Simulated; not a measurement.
# WErBa2O6, a composed functional: a self-consistent calculation at fixed positions

Program: an electronic-structure code (development build), plane waves with its own PAW datasets. The cell is a known structure type with other elements put in, then strained and with its atoms displaced. It was generated, and needn't be a real material.

## Input

Lengths are in Å, energies in eV and positions fractional. Keys for the starting density, mixing and convergence are left out.

```yaml
crystal:
  lattice:
    - [-2.842025, 2.842896, 4.094765]
    - [2.866391, -2.945794, 4.184902]
    - [2.952132, 3.055901, -4.167645]
  atoms:
    - { symbol: W, position: [0.015453, 0.988562, 0.995207] }
    - { symbol: Er, position: [0.49186, 0.491899, 0.000825] }
    - { symbol: Ba, position: [0.732847, 0.236827, 0.489202] }
    - { symbol: Ba, position: [0.280343, 0.744938, 0.495549] }
    - { symbol: O, position: [0.226474, 0.224777, 0.480004] }
    - { symbol: O, position: [0.237128, 0.73996, 0.991214] }
    - { symbol: O, position: [0.771402, 0.764192, 0.53438] }
    - { symbol: O, position: [0.761466, 0.246423, 0.98859] }
    - { symbol: O, position: [0.256238, 0.27016, 0.019084] }
    - { symbol: O, position: [0.753685, 0.741469, 0.996753] }
kpoints:
  mp_grid: { grid: [4, 4, 4], shift: [0.0, 0.5, 0.5] }
magnetization:
  spin_polarized: false
scf:
  occupations: { method: fermi_dirac }
  lower_state_search: "off"
hamiltonian:
  pseudopotentials: { kind: paw }
  xc: { exchange: slater, correlation: lyp }
basis:
  ecutwfc: 420
```

## Result

- Free energy: -36527.5970 eV per cell, -3652.7597 eV per atom (its zero depends on the PAW datasets)
- Energy extrapolated to zero smearing: -36527.3141 eV per cell
- Valence electrons: 92
- k-points at the start of the run: 32
- Spin: not polarised

Electrons near each atom are the smooth valence density's integral over a sphere (radii in Å: W 1.40, Er 1.40, Ba 1.40, O 0.95). The spheres may overlap, only waves up to 11 Å⁻¹ are summed, and the values aren't ionic charges.

| Atom | Electrons |
|---|---|
| W 1 | 12.90 |
| Er 2 | 20.82 |
| Ba 3 | 7.37 |
| Ba 4 | 7.38 |
| O 5 | 5.64 |
| O 6 | 5.74 |
| O 7 | 5.67 |
| O 8 | 5.65 |
| O 9 | 5.70 |
| O 10 | 5.62 |

Long-wave Fourier components of the smooth valence density, as its integral over the cell times exp(-iG·r), in electrons:

| h k l | d, Å | Re | Im |
|---|---|---|---|
| 0 1 -1 | 4.859 | -7.93 | -0.55 |
| 0 1 0 | 4.773 | -7.40 | -0.14 |
| 1 0 0 | 4.746 | -7.44 | -1.77 |
| 1 0 -1 | 4.744 | -4.39 | -2.37 |
| 0 0 1 | 4.220 | 26.5 | 0.27 |
| 1 1 -1 | 4.139 | 26.1 | 2.59 |
| 1 -1 0 | 4.064 | 26.2 | -0.35 |
| 1 1 -2 | 2.974 | 19.1 | -1.68 |
| 1 -1 1 | 2.947 | 19.1 | -1.35 |
| 1 1 0 | 2.936 | 19.1 | 2.05 |
| 0 2 -1 | 2.932 | 18.8 | 3.78 |
| 1 -1 -1 | 2.908 | 18.6 | -0.99 |
| 2 0 -1 | 2.869 | 17.9 | 0.31 |
| 0 1 -2 | 2.555 | -8.73 | -0.91 |

This state isn't known to be the ground state.
